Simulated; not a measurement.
# RhLiO2, r2SCAN: a self-consistent calculation at fixed positions

Program: an electronic-structure code (development build), plane waves with its own PAW datasets. The cell is a slab in vacuum. It was generated, and needn't be a real material.

## Input

Lengths are in Å, energies in eV and positions fractional. Keys for the starting density, mixing and convergence are left out.

```yaml
crystal:
  lattice:
    - [2.995843, 0.0, 0.0]
    - [-1.502119, -4.81319, 0.0]
    - [0.0, 0.0, 18.90374224]
  atoms:
    - { symbol: Rh, position: [0.71994, 0.04947, 0.51276122] }
    - { symbol: Li, position: [0.449443, 0.506526, 0.44964642] }
    - { symbol: O, position: [0.066239, 0.767118, 0.48517166] }
    - { symbol: O, position: [0.315137, 0.343727, 0.55035358] }
kpoints:
  mp_grid: { grid: [6, 4, 1], shift: [0.0, 0.0, 0.0] }
magnetization:
  spin_polarized: true
scf:
  occupations: { method: fermi_dirac }
hamiltonian:
  pseudopotentials: { kind: paw }
  xc: r2scan
efield:
  axis: 3
  dipole_correction: true
  amplitude: 0.099
basis:
  ecutwfc: 500
```

## Result

- Free energy: -7754.2853 eV per cell, -1938.5713 eV per atom (its zero depends on the PAW datasets)
- Energy extrapolated to zero smearing: -7754.2510 eV per cell
- Valence electrons: 32
- k-points at the start of the run: 14
- Spin: collinear
- Total spin moment of the cell: about 2.0 μB

Electrons near each atom are the smooth valence density's integral over a sphere (radii in Å: Rh 1.40, Li 1.40, O 0.95). The spheres may overlap, only waves up to 11 Å⁻¹ are summed, and the values aren't ionic charges. The spin moments are the program's own, from other spheres that don't overlap.

| Atom | Electrons | Spin moment, μB |
|---|---|---|
| Rh 1 | 15.97 | 1.04 |
| Li 2 | 2.93 | 0.00 |
| O 3 | 5.57 | 0.27 |
| O 4 | 5.42 | 0.47 |

Long-wave Fourier components of the smooth valence density, as its integral over the cell times exp(-iG·r), in electrons:

| h k l | d, Å | Re | Im |
|---|---|---|---|
| 0 0 1 | 18.904 | -31.1 | 1.81 |
| 0 0 2 | 9.452 | 28.6 | -3.39 |
| 0 0 3 | 6.301 | -24.9 | 4.54 |
| 0 1 0 | 4.813 | 8.49 | -3.22 |
| 0 0 4 | 4.726 | 20.4 | -5.16 |
| 0 1 1 | 4.664 | -6.32 | 3.60 |
| 0 1 -1 | 4.664 | -10.8 | 2.34 |
| 0 1 2 | 4.289 | 4.56 | -3.54 |
| 0 1 -2 | 4.289 | 13.0 | -1.01 |
| 0 1 3 | 3.825 | -3.36 | 3.17 |
| 0 1 -3 | 3.825 | -14.8 | -0.62 |
| 0 0 5 | 3.781 | -15.8 | 5.25 |
| 0 1 4 | 3.372 | 2.75 | -2.64 |
| 0 1 -4 | 3.372 | 16.0 | 2.36 |

This state isn't known to be the ground state.
